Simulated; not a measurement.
# ZnAgF3Pr2O4, PBE: a self-consistent calculation at fixed positions

Program: an electronic-structure code (development build), plane waves with its own PAW datasets. The cell is a stack of two films. It was generated, and needn't be a real material.

## Input

Lengths are in Å, energies in eV and positions fractional. Keys for the starting density, mixing and convergence are left out.

```yaml
crystal:
  lattice:
    - [3.979321, 0.017971, 0.181391]
    - [0.017971, 3.98374, -0.07972]
    - [0.474763, -0.208655, 10.304641]
  atoms:
    - { symbol: Zn, position: [0.4692, 0.926226, 0.274311] }
    - { symbol: Ag, position: [0.073158, 0.398522, 0.110597] }
    - { symbol: F, position: [0.057288, 0.873016, 0.28277] }
    - { symbol: F, position: [0.507907, 0.95015, 0.08489] }
    - { symbol: F, position: [0.500315, 0.393695, 0.283439] }
    - { symbol: Pr, position: [0.000178, 0.924514, 0.650828], spin: 2.0 }
    - { symbol: Pr, position: [0.552368, 0.467654, 0.90257], spin: 2.0 }
    - { symbol: O, position: [0.526658, 0.950266, 0.487947] }
    - { symbol: O, position: [0.028814, 0.480908, 0.784131] }
    - { symbol: O, position: [0.02245, 0.483494, 0.509134] }
    - { symbol: O, position: [0.552959, 0.966944, 0.783266] }
kpoints:
  mp_grid: { grid: [5, 5, 2], shift: [0.0, 0.0, 0.0] }
magnetization:
  spin_polarized: true
scf:
  occupations: { method: gaussian, width: 0.0254 }
hamiltonian:
  pseudopotentials: { kind: paw }
  xc: pbe
basis:
  ecutwfc: 420
```

## Result

- Free energy: -29475.8426 eV per cell, -2679.6221 eV per atom (its zero depends on the PAW datasets)
- Energy extrapolated to zero smearing: -29475.8414 eV per cell
- Valence electrons: 102
- k-points at the start of the run: 26
- Spin: collinear
- Total spin moment of the cell: about 1.8 μB

Electrons near each atom are the smooth valence density's integral over a sphere (radii in Å: Zn 1.40, Ag 1.40, F 0.96, Pr 1.40, O 0.95). The spheres may overlap, only waves up to 11 Å⁻¹ are summed, and the values aren't ionic charges. The spin moments are the program's own, from other spheres that don't overlap.

| Atom | Electrons | Spin moment, μB |
|---|---|---|
| Zn 1 | 12.57 | -0.01 |
| Ag 2 | 17.88 | 0.04 |
| F 3 | 6.80 | 0.01 |
| F 4 | 6.69 | 0.01 |
| F 5 | 6.71 | 0.00 |
| Pr 6 | 10.48 | 1.29 |
| Pr 7 | 10.56 | 1.77 |
| O 8 | 5.33 | -0.88 |
| O 9 | 5.68 | -0.07 |
| O 10 | 5.36 | -0.75 |
| O 11 | 5.70 | -0.07 |

Long-wave Fourier components of the smooth valence density, as its integral over the cell times exp(-iG·r), in electrons:

| h k l | d, Å | Re | Im |
|---|---|---|---|
| 0 0 1 | 10.266 | 8.70 | -12.2 |
| 0 0 2 | 5.133 | -14.6 | -8.48 |
| 0 1 0 | 3.981 | 0.73 | 1.32 |
| 1 0 0 | 3.967 | -1.87 | -6.87 |
| 1 0 1 | 3.820 | -13.6 | 4.95 |
| 0 1 -1 | 3.764 | -12.6 | -7.11 |
| 0 1 1 | 3.662 | -16.2 | -12.4 |
| 1 0 -1 | 3.591 | 6.15 | -8.83 |
| 0 0 3 | 3.422 | -6.69 | -0.12 |
| 1 0 2 | 3.288 | -2.91 | -19.7 |
| 0 1 -2 | 3.210 | -6.28 | -3.67 |
| 0 1 2 | 3.085 | -14.2 | -7.10 |
| 1 0 -2 | 3.008 | 10.1 | 22.9 |
| 1 1 0 | 2.827 | -21.9 | -0.86 |

This state isn't known to be the ground state. An open f shell has many self-consistent states, and a run often ends in a higher one.
